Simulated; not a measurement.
# O2Cl2Ti2, PBE: a self-consistent calculation at fixed positions

Program: an electronic-structure code (development build), plane waves with its own PAW datasets. The cell matches entry 1534961 of the Crystallography Open Database, at 0.999 times its volume per atom.

## Input

Lengths are in Å, energies in eV and positions fractional. Keys for the starting density, mixing and convergence are left out.

```yaml
crystal:
  lattice:
    - [3.784611, 0.0, 0.0]
    - [0.0, 3.359767, 0.0]
    - [0.0, 0.0, 8.042048]
  atoms:
    - { symbol: O, position: [0.75, 0.75, 0.9446] }
    - { symbol: O, position: [0.25, 0.25, 0.0554] }
    - { symbol: Cl, position: [0.25, 0.25, 0.66804] }
    - { symbol: Cl, position: [0.75, 0.75, 0.33196] }
    - { symbol: Ti, position: [0.25, 0.75, 0.88068] }
    - { symbol: Ti, position: [0.75, 0.25, 0.11932] }
kpoints:
  mp_grid: { grid: [5, 5, 3], shift: [0.5, 0.0, 0.5] }
magnetization:
  spin_polarized: false
scf:
  occupations: { method: fermi_dirac }
  lower_state_search: "off"
hamiltonian:
  pseudopotentials: { kind: paw }
  xc: pbe
basis:
  ecutwfc: 420
```

## Result

- Free energy: -8301.8870 eV per cell, -1383.6478 eV per atom (its zero depends on the PAW datasets)
- Energy extrapolated to zero smearing: -8301.7909 eV per cell
- Valence electrons: 50
- k-points at the start of the run: 18
- Spin: not polarised

Electrons near each atom are the smooth valence density's integral over a sphere (radii in Å: O 0.95, Cl 1.28, Ti 1.40). The spheres may overlap, only waves up to 11 Å⁻¹ are summed, and the values aren't ionic charges.

| Atom | Electrons |
|---|---|
| O 1 | 5.76 |
| O 2 | 5.76 |
| Cl 3 | 6.27 |
| Cl 4 | 6.27 |
| Ti 5 | 11.34 |
| Ti 6 | 11.34 |

Long-wave Fourier components of the smooth valence density, as its integral over the cell times exp(-iG·r), in electrons:

| h k l | d, Å | Re | Im |
|---|---|---|---|
| 0 0 1 | 8.042 | 20.6 | 0.00 |
| 0 0 2 | 4.021 | 4.18 | 0.00 |
| 1 0 1 | 3.424 | 14.7 | 0.00 |
| 1 0 -1 | 3.424 | -14.7 | 0.00 |
| 0 1 1 | 3.100 | -6.76 | 0.00 |
| 0 1 -1 | 3.100 | 6.76 | 0.00 |
| 1 0 2 | 2.756 | 2.88 | 0.00 |
| 1 0 -2 | 2.756 | -2.88 | 0.00 |
| 0 0 3 | 2.681 | 1.78 | 0.00 |
| 0 1 2 | 2.578 | -22.5 | 0.00 |
| 0 1 -2 | 2.578 | 22.5 | 0.00 |
| 1 1 0 | 2.513 | -0.54 | 0.00 |
| 1 -1 0 | 2.513 | 0.54 | 0.00 |
| 1 1 1 | 2.398 | 3.90 | 0.00 |

This state isn't known to be the ground state.
